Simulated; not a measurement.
# I4Tl2Ag2, PBE: a self-consistent calculation at fixed positions

Program: an electronic-structure code (development build), plane waves with its own PAW datasets. The cell is disordered. It was generated, and needn't be a real material.

## Input

Lengths are in Å, energies in eV and positions fractional. Keys for the starting density, mixing and convergence are left out.

```yaml
crystal:
  lattice:
    - [6.255158, -0.793239, 0.398591]
    - [-0.775487, 7.574848, -1.220226]
    - [-0.568713, -1.21006, 6.38392]
  atoms:
    - { symbol: I, position: [0.331363, 0.863589, 0.975187] }
    - { symbol: I, position: [0.727796, 0.919896, 0.312104] }
    - { symbol: I, position: [0.013357, 0.49356, 0.654511] }
    - { symbol: I, position: [0.582016, 0.632291, 0.57924] }
    - { symbol: Tl, position: [0.752196, 0.136985, 0.84175] }
    - { symbol: Tl, position: [0.151174, 0.212141, 0.23105] }
    - { symbol: Ag, position: [0.98569, 0.578555, 0.184307] }
    - { symbol: Ag, position: [0.459944, 0.473551, 0.985621] }
kpoints:
  mp_grid: { grid: [3, 3, 3], shift: [0.5, 0.5, 0.0] }
magnetization:
  spin_polarized: false
scf:
  occupations: { method: fermi_dirac }
  lower_state_search: "off"
hamiltonian:
  pseudopotentials: { kind: paw }
  xc: pbe
basis:
  ecutwfc: 420
```

## Result

- Free energy: -68119.3576 eV per cell, -8514.9197 eV per atom (its zero depends on the PAW datasets)
- Energy extrapolated to zero smearing: -68119.2768 eV per cell
- Valence electrons: 132
- k-points at the start of the run: 14
- Spin: not polarised

Electrons near each atom are the smooth valence density's integral over a sphere (radii in Å: I 1.40, Tl 1.40, Ag 1.40). The spheres may overlap, only waves up to 11 Å⁻¹ are summed, and the values aren't ionic charges.

| Atom | Electrons |
|---|---|
| I 1 | 15.08 |
| I 2 | 15.05 |
| I 3 | 15.05 |
| I 4 | 15.05 |
| Tl 5 | 11.15 |
| Tl 6 | 11.18 |
| Ag 7 | 17.77 |
| Ag 8 | 17.78 |

Long-wave Fourier components of the smooth valence density, as its integral over the cell times exp(-iG·r), in electrons:

| h k l | d, Å | Re | Im |
|---|---|---|---|
| 0 1 0 | 7.058 | -24.8 | 15.4 |
| 0 0 1 | 6.139 | 18.6 | -7.87 |
| 1 0 0 | 6.122 | -0.47 | 7.09 |
| 0 1 -1 | 5.679 | -1.16 | 5.43 |
| 1 -1 0 | 5.321 | -4.83 | 19.5 |
| 1 0 -1 | 4.531 | -8.80 | -5.66 |
| 1 -1 1 | 4.438 | -11.9 | -22.5 |
| 1 0 1 | 4.162 | -12.9 | -34.2 |
| 1 1 0 | 4.146 | -12.1 | -2.58 |
| 0 1 1 | 4.009 | 5.62 | -14.7 |
| 1 1 -1 | 3.934 | 12.6 | -17.9 |
| 1 -1 -1 | 3.702 | -8.13 | 1.40 |
| 0 2 -1 | 3.636 | 1.42 | 9.07 |
| 0 2 0 | 3.529 | 27.5 | -7.97 |

This state isn't known to be the ground state.
